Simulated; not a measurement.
# Bi4MnS7, r2SCAN +U: a self-consistent calculation at fixed positions

Program: an electronic-structure code (development build), plane waves with its own PAW datasets. The cell matches entry 4508260 of the Crystallography Open Database, at 0.977 times its volume per atom.

## Input

Lengths are in Å, energies in eV and positions fractional. Keys for the starting density, mixing and convergence are left out.

```yaml
crystal:
  lattice:
    - [0.0, 3.938749, 0.0]
    - [6.407163, -1.969374, 0.0]
    - [2.98947, 0.0, -11.350799]
  atoms:
    - { symbol: Bi, position: [0.12159, 0.24318, 0.07234] }
    - { symbol: Bi, position: [0.87841, 0.75682, 0.92766] }
    - { symbol: Bi, position: [0.3212, 0.6424, 0.33743] }
    - { symbol: Bi, position: [0.6788, 0.3576, 0.66257] }
    - { symbol: Mn, position: [0.0, 0.0, 0.5] }
    - { symbol: S, position: [0.969, 0.938, 0.3005] }
    - { symbol: S, position: [0.031, 0.062, 0.6995] }
    - { symbol: S, position: [0.2574, 0.5148, 0.8559] }
    - { symbol: S, position: [0.7426, 0.4852, 0.1441] }
    - { symbol: S, position: [0.351, 0.702, 0.5473] }
    - { symbol: S, position: [0.649, 0.298, 0.4527] }
    - { symbol: S, position: [0.5, 0.0, 0.0] }
kpoints:
  mp_grid: { grid: [5, 3, 2], shift: [0.5, 0.5, 0.5] }
magnetization:
  spin_polarized: false
scf:
  occupations: { method: fermi_dirac }
  lower_state_search: "off"
hamiltonian:
  pseudopotentials: { kind: paw }
  xc: r2scan
  hubbard:
    projectors: all-electron-ortho-atomic
    sites: [{ species: Mn, l: d, u_eff: 1.12 }]
basis:
  ecutwfc: 500
```

## Result

- Free energy: -59891.1522 eV per cell, -4990.9294 eV per atom (its zero depends on the PAW datasets)
- Energy extrapolated to zero smearing: -59891.0750 eV per cell
- Valence electrons: 117
- k-points at the start of the run: 15
- Spin: not polarised

Electrons near each atom are the smooth valence density's integral over a sphere (radii in Å: Bi 1.40, Mn 1.40, S 1.32). The spheres may overlap, only waves up to 11 Å⁻¹ are summed, and the values aren't ionic charges.

| Atom | Electrons |
|---|---|
| Bi 1 | 12.66 |
| Bi 2 | 12.66 |
| Bi 3 | 12.65 |
| Bi 4 | 12.65 |
| Mn 5 | 14.04 |
| S 6 | 5.33 |
| S 7 | 5.33 |
| S 8 | 5.30 |
| S 9 | 5.30 |
| S 10 | 5.30 |
| S 11 | 5.30 |
| S 12 | 5.34 |

Eigenvalues of the Hubbard occupation matrices (for one spin):

- Mn 5 3d: 0.15 0.22 0.57 0.96 0.97

Long-wave Fourier components of the smooth valence density, as its integral over the cell times exp(-iG·r), in electrons:

| h k l | d, Å | Re | Im |
|---|---|---|---|
| 0 0 1 | 11.351 | -5.58 | 0.00 |
| 0 1 0 | 6.196 | 0.35 | 0.00 |
| 0 1 1 | 6.135 | 0.07 | 0.00 |
| 0 0 2 | 5.675 | 19.9 | 0.00 |
| 0 1 -1 | 4.935 | -10.8 | 0.00 |
| 0 1 2 | 4.845 | -13.7 | 0.00 |
| 0 0 3 | 3.784 | 9.76 | 0.00 |
| 1 0 0 | 3.754 | 16.0 | 0.00 |
| 1 -1 0 | 3.754 | 16.0 | 0.00 |
| 0 1 -2 | 3.738 | 42.3 | 0.00 |
| 0 1 3 | 3.672 | -30.8 | 0.00 |
| 1 -1 -1 | 3.649 | -8.71 | 0.00 |
| 1 0 1 | 3.649 | -8.71 | 0.00 |
| 1 0 -1 | 3.485 | 14.1 | 0.00 |

This state isn't known to be the ground state.
